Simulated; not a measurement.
# Ba3Co3S9, RPBE: a self-consistent calculation at fixed positions

Program: an electronic-structure code (development build), plane waves with its own PAW datasets. The cell is a known structure type with other elements put in, then strained and with its atoms displaced. It was generated, and needn't be a real material.

## Input

Lengths are in Å, energies in eV and positions fractional. Keys for the starting density, mixing and convergence are left out.

```yaml
crystal:
  lattice:
    - [3.276055, 5.649276, 0.038888]
    - [-3.302822, 5.66473, 0.008261]
    - [0.047275, -3.737248, 8.200322]
  atoms:
    - { symbol: Ba, position: [0.030642, 0.97727, 0.99315] }
    - { symbol: Co, position: [0.448238, 0.515083, 0.494484] }
    - { symbol: Ba, position: [0.209806, 0.210376, 0.66313] }
    - { symbol: Ba, position: [0.809815, 0.778454, 0.355521] }
    - { symbol: S, position: [0.494185, 0.493027, 0.99538] }
    - { symbol: S, position: [0.001273, 0.505627, 0.007004] }
    - { symbol: S, position: [0.547778, 0.019376, 0.001929] }
    - { symbol: Co, position: [0.372092, 0.382128, 0.110223] }
    - { symbol: Co, position: [0.6334, 0.614808, 0.902154] }
    - { symbol: S, position: [0.746828, 0.187529, 0.665456] }
    - { symbol: S, position: [0.734211, 0.728807, 0.661026] }
    - { symbol: S, position: [0.189147, 0.742689, 0.658191] }
    - { symbol: S, position: [0.275489, 0.807625, 0.333805] }
    - { symbol: S, position: [0.792776, 0.275061, 0.34437] }
    - { symbol: S, position: [0.240072, 0.283386, 0.333823] }
kpoints:
  mp_grid: { grid: [3, 3, 3], shift: [0.0, 0.5, 0.5] }
magnetization:
  spin_polarized: false
scf:
  occupations: { method: methfessel_paxton, width: 0.031 }
  lower_state_search: "off"
hamiltonian:
  pseudopotentials: { kind: paw }
  xc: rpbe
total_charge: -1
basis:
  ecutwfc: 420
```

## Result

- Free energy: -41419.8447 eV per cell, -2761.3230 eV per atom (its zero depends on the PAW datasets)
- Energy extrapolated to zero smearing: -41419.8450 eV per cell
- Valence electrons: 136
- k-points at the start of the run: 14
- Spin: not polarised

Electrons near each atom are the smooth valence density's integral over a sphere (radii in Å: Ba 1.40, Co 1.39, S 1.32). The spheres may overlap, only waves up to 11 Å⁻¹ are summed, and the values aren't ionic charges.

| Atom | Electrons |
|---|---|
| Ba 1 | 7.42 |
| Co 2 | 16.64 |
| Ba 3 | 7.42 |
| Ba 4 | 7.44 |
| S 5 | 5.89 |
| S 6 | 5.65 |
| S 7 | 5.53 |
| Co 8 | 17.34 |
| Co 9 | 17.08 |
| S 10 | 5.23 |
| S 11 | 5.20 |
| S 12 | 5.36 |
| S 13 | 5.26 |
| S 14 | 5.20 |
| S 15 | 5.27 |

Long-wave Fourier components of the smooth valence density, as its integral over the cell times exp(-iG·r), in electrons:

| h k l | d, Å | Re | Im |
|---|---|---|---|
| 0 0 1 | 8.216 | 7.47 | -0.83 |
| 0 1 0 | 5.548 | -32.1 | 1.91 |
| 1 0 0 | 5.545 | -26.8 | -4.66 |
| 1 1 -1 | 5.503 | -28.4 | -1.91 |
| 0 1 -1 | 5.180 | 6.76 | -4.32 |
| 1 1 0 | 5.157 | 13.7 | 5.08 |
| 1 0 -1 | 5.131 | 8.28 | 3.54 |
| 1 0 1 | 4.200 | -14.8 | 5.76 |
| 0 1 1 | 4.176 | -12.5 | 0.93 |
| 1 1 -2 | 4.150 | -10.6 | 2.18 |
| 0 0 2 | 4.108 | 24.4 | 1.04 |
| 0 1 -2 | 3.735 | 0.54 | 5.07 |
| 1 1 1 | 3.732 | 6.80 | -2.32 |
| 1 0 -2 | 3.699 | 3.03 | -1.64 |

This state isn't known to be the ground state.
